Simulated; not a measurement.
# OCH4, CAM-B3LYP: a self-consistent calculation at fixed positions

Program: an electronic-structure code (development build), plane waves with its own PAW datasets. The system is an isolated atom, molecule or cluster in a periodic box.

## Input

Lengths are in Å, energies in eV and positions fractional. Keys for the starting density, mixing and convergence are left out.

```yaml
crystal:
  lattice:
    - [9.233955, 0.0, 0.0]
    - [0.0, 10.253755, 0.0]
    - [0.0, 0.0, 9.129945]
  atoms:
    - { symbol: O, position: [0.447858483, 0.552626526, 0.420477443] }
    - { symbol: C, position: [0.502504301, 0.454612207, 0.516348552] }
    - { symbol: H, position: [0.438779616, 0.625606809, 0.480572822] }
    - { symbol: H, position: [0.542662839, 0.374393191, 0.447661682] }
    - { symbol: H, position: [0.41574127, 0.41110731, 0.576945351] }
    - { symbol: H, position: [0.58425873, 0.494121254, 0.579522557] }
kpoints:
  mp_grid: { grid: [1, 1, 1], shift: [0, 0, 0] }
magnetization:
  spin_polarized: false
scf:
  occupations: { method: fermi_dirac }
hamiltonian:
  pseudopotentials: { kind: paw }
  xc: cam_b3lyp
basis:
  ecutwfc: 420
```

## Result

- Free energy: -884.2658 eV per cell, -147.3776 eV per atom (its zero depends on the PAW datasets)
- Valence electrons: 14
- k-points at the start of the run: 1
- Spin: not polarised

Electrons near each atom are the smooth valence density's integral over a sphere (radii in Å: O 0.95, C 1.06, H 0.66). The spheres may overlap, only waves up to 11 Å⁻¹ are summed, and the values aren't ionic charges.

| Atom | Electrons |
|---|---|
| O 1 | 6.01 |
| C 2 | 4.82 |
| H 3 | 1.16 |
| H 4 | 0.88 |
| H 5 | 0.92 |
| H 6 | 0.96 |

Long-wave Fourier components of the smooth valence density, as its integral over the cell times exp(-iG·r), in electrons:

| h k l | d, Å | Re | Im |
|---|---|---|---|
| 0 1 0 | 10.254 | -12.4 | 0.28 |
| 1 0 0 | 9.234 | -12.7 | -1.95 |
| 0 0 1 | 9.130 | -12.3 | -2.12 |
| 1 1 0 | 6.862 | 12.0 | 1.49 |
| 1 -1 0 | 6.862 | 10.5 | 1.96 |
| 0 1 1 | 6.819 | 12.0 | 1.74 |
| 0 1 -1 | 6.819 | 9.67 | -1.99 |
| 1 0 1 | 6.492 | 10.2 | 3.61 |
| 1 0 -1 | 6.492 | 12.0 | -0.32 |
| 1 1 1 | 5.485 | -10.7 | -3.54 |
| 1 1 -1 | 5.485 | -10.3 | 0.83 |
| 1 -1 1 | 5.485 | -7.25 | -2.82 |
| 1 -1 -1 | 5.485 | -11.1 | -0.26 |
| 0 2 0 | 5.127 | 8.45 | -0.71 |

This state isn't known to be the ground state.
